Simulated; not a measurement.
# CeCrCa3, r2SCAN: a self-consistent calculation at fixed positions

Program: an electronic-structure code (development build), plane waves with its own PAW datasets. The cell is a known structure type with other elements put in, at an estimated volume. It was generated, and needn't be a real material.

## Input

Lengths are in Å, energies in eV and positions fractional. Keys for the starting density, mixing and convergence are left out.

```yaml
crystal:
  lattice:
    - [5.07019379, 0.0, 0.0]
    - [0.0, 5.07019379, 0.0]
    - [0.0, 0.0, 5.07019379]
  atoms:
    - { symbol: Ce, position: [0.0, 0.0, 0.0] }
    - { symbol: Cr, position: [0.5, 0.5, 0.5] }
    - { symbol: Ca, position: [0.0, 0.5, 0.5] }
    - { symbol: Ca, position: [0.5, 0.0, 0.5] }
    - { symbol: Ca, position: [0.5, 0.5, 0.0] }
kpoints:
  mp_grid: { grid: [4, 4, 4], shift: [0.5, 0.5, 0.5] }
magnetization:
  spin_polarized: false
scf:
  occupations: { method: gaussian, width: 0.0579 }
  lower_state_search: standard
hamiltonian:
  pseudopotentials: { kind: paw }
  xc: r2scan
basis:
  ecutwfc: 500
```

## Result

- Free energy: -15430.9855 eV per cell, -3086.1971 eV per atom (its zero depends on the PAW datasets)
- Energy extrapolated to zero smearing: -15430.9777 eV per cell
- Valence electrons: 56
- k-points at the start of the run: 4
- Spin: not polarised

Electrons near each atom are the smooth valence density's integral over a sphere (radii in Å: Ce 1.40, Cr 1.40, Ca 1.40). The spheres may overlap, only waves up to 11 Å⁻¹ are summed, and the values aren't ionic charges.

| Atom | Electrons |
|---|---|
| Ce 1 | 9.28 |
| Cr 2 | 13.56 |
| Ca 3 | 8.75 |
| Ca 4 | 8.75 |
| Ca 5 | 8.75 |

Long-wave Fourier components of the smooth valence density, as its integral over the cell times exp(-iG·r), in electrons:

| h k l | d, Å | Re | Im |
|---|---|---|---|
| 0 0 1 | 5.070 | -11.8 | 0.00 |
| 0 1 0 | 5.070 | -11.8 | 0.00 |
| 1 0 0 | 5.070 | -11.8 | 0.00 |
| 0 1 1 | 3.585 | 9.90 | 0.00 |
| 0 1 -1 | 3.585 | 9.90 | 0.00 |
| 1 0 1 | 3.585 | 9.90 | 0.00 |
| 1 0 -1 | 3.585 | 9.90 | 0.00 |
| 1 1 0 | 3.585 | 9.90 | 0.00 |
| 1 -1 0 | 3.585 | 9.90 | 0.00 |
| 1 1 1 | 2.927 | 11.5 | 0.00 |
| 1 1 -1 | 2.927 | 11.5 | 0.00 |
| 1 -1 1 | 2.927 | 11.5 | 0.00 |
| 1 -1 -1 | 2.927 | 11.5 | 0.00 |
| 0 0 2 | 2.535 | 26.0 | 0.00 |

This state isn't known to be the ground state.
